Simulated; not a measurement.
# Zn2Au2, PBE: a self-consistent calculation at fixed positions

Program: an electronic-structure code (development build), plane waves with its own PAW datasets. The cell is a known structure type with other elements put in, then strained and with its atoms displaced. It was generated, and needn't be a real material.

## Input

Lengths are in Å, energies in eV and positions fractional. Keys for the starting density, mixing and convergence are left out.

```yaml
crystal:
  lattice:
    - [4.227857, 0.002441, -0.002006]
    - [0.002441, 4.23811, -0.005117]
    - [-0.001637, -0.004176, 3.478009]
  atoms:
    - { symbol: Zn, position: [0.985814, 0.508638, 0.508148] }
    - { symbol: Zn, position: [0.501269, 0.988125, 0.490342] }
    - { symbol: Au, position: [0.987088, 0.990722, 0.999089] }
    - { symbol: Au, position: [0.511758, 0.504343, 0.009636] }
kpoints:
  mp_grid: { grid: [4, 4, 5], shift: [0.5, 0.5, 0.5] }
magnetization:
  spin_polarized: false
scf:
  occupations: { method: fermi_dirac }
  lower_state_search: "off"
hamiltonian:
  pseudopotentials: { kind: paw }
  xc: pbe
basis:
  ecutwfc: 420
```

## Result

- Free energy: -32937.3634 eV per cell, -8234.3409 eV per atom (its zero depends on the PAW datasets)
- Energy extrapolated to zero smearing: -32937.3338 eV per cell
- Valence electrons: 62
- k-points at the start of the run: 40
- Spin: not polarised

Electrons near each atom are the smooth valence density's integral over a sphere (radii in Å: Zn 1.40, Au 1.40). The spheres may overlap, only waves up to 11 Å⁻¹ are summed, and the values aren't ionic charges.

| Atom | Electrons |
|---|---|
| Zn 1 | 11.34 |
| Zn 2 | 11.34 |
| Au 3 | 17.93 |
| Au 4 | 17.94 |

Long-wave Fourier components of the smooth valence density, as its integral over the cell times exp(-iG·r), in electrons:

| h k l | d, Å | Re | Im |
|---|---|---|---|
| 0 1 0 | 4.238 | -0.03 | 2.53 |
| 1 0 0 | 4.228 | -0.05 | 3.24 |
| 0 0 1 | 3.478 | 8.13 | -0.81 |
| 1 1 0 | 2.995 | 6.42 | -0.41 |
| 1 -1 0 | 2.991 | 6.66 | -0.79 |
| 0 1 -1 | 2.692 | -0.01 | 0.07 |
| 1 0 -1 | 2.687 | 0.03 | -0.72 |
| 0 1 1 | 2.685 | 0.05 | -0.30 |
| 1 0 1 | 2.685 | 0.05 | 2.45 |
| 1 1 -1 | 2.272 | 31.0 | 1.44 |
| 1 -1 1 | 2.269 | 31.0 | -0.17 |
| 1 1 1 | 2.267 | 30.8 | 0.64 |
| 1 -1 -1 | 2.267 | 30.8 | 0.62 |
| 0 2 0 | 2.119 | 28.6 | 0.75 |

This state isn't known to be the ground state.
